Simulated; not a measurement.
# CoSiRu2S4, r2SCAN: a self-consistent calculation at fixed positions

Program: an electronic-structure code (development build), plane waves with its own PAW datasets. The cell is a known structure type with other elements put in, at an estimated volume. It was generated, and needn't be a real material.

## Input

Lengths are in Å, energies in eV and positions fractional. Keys for the starting density, mixing and convergence are left out.

```yaml
crystal:
  lattice:
    - [0.0, 5.352529, 0.0]
    - [5.352529, 0.0, 0.0]
    - [2.676265, 2.676265, -5.244348]
  atoms:
    - { symbol: Co, position: [0.0, 0.0, 0.0] }
    - { symbol: Si, position: [0.5, 0.5, 0.0] }
    - { symbol: Ru, position: [0.75, 0.25, 0.5] }
    - { symbol: Ru, position: [0.25, 0.75, 0.5] }
    - { symbol: S, position: [0.3931, 0.3931, 0.7534] }
    - { symbol: S, position: [0.6069, 0.1465, 0.2466] }
    - { symbol: S, position: [0.8535, 0.8535, 0.7534] }
    - { symbol: S, position: [0.1465, 0.6069, 0.2466] }
kpoints:
  mp_grid: { grid: [4, 4, 4], shift: [0.0, 0.0, 0.5] }
magnetization:
  spin_polarized: false
scf:
  occupations: { method: fermi_dirac, width: 0.0251 }
  lower_state_search: "off"
hamiltonian:
  pseudopotentials: { kind: paw }
  xc: r2scan
basis:
  ecutwfc: 500
```

## Result

- Free energy: -21175.3804 eV per cell, -2646.9226 eV per atom (its zero depends on the PAW datasets)
- Energy extrapolated to zero smearing: -21175.3662 eV per cell
- Valence electrons: 77
- k-points at the start of the run: 11
- Spin: not polarised

Electrons near each atom are the smooth valence density's integral over a sphere (radii in Å: Co 1.39, Si 1.40, Ru 1.40, S 1.32). The spheres may overlap, only waves up to 11 Å⁻¹ are summed, and the values aren't ionic charges.

| Atom | Electrons |
|---|---|
| Co 1 | 16.37 |
| Si 2 | 3.90 |
| Ru 3 | 15.27 |
| Ru 4 | 15.27 |
| S 5 | 5.64 |
| S 6 | 5.64 |
| S 7 | 5.64 |
| S 8 | 5.64 |

Long-wave Fourier components of the smooth valence density, as its integral over the cell times exp(-iG·r), in electrons:

| h k l | d, Å | Re | Im |
|---|---|---|---|
| 0 0 1 | 5.244 | -8.62 | 0.00 |
| 0 1 0 | 4.768 | 11.1 | 0.00 |
| 0 1 1 | 4.768 | 11.1 | 0.00 |
| 1 0 0 | 4.768 | 11.1 | 0.00 |
| 1 0 1 | 4.768 | 11.1 | 0.00 |
| 1 1 1 | 3.785 | -7.20 | 0.00 |
| 1 -1 0 | 3.785 | -7.20 | 0.00 |
| 1 1 0 | 3.069 | 33.4 | 10.5 |
| 1 1 2 | 3.069 | 33.4 | -10.5 |
| 1 -1 1 | 3.069 | 33.4 | 10.5 |
| 1 -1 -1 | 3.069 | 33.4 | -10.5 |
| 0 1 2 | 2.927 | 12.4 | 0.00 |
| 0 1 -1 | 2.927 | 12.4 | 0.00 |
| 1 0 2 | 2.927 | 12.4 | 0.00 |

This state isn't known to be the ground state.
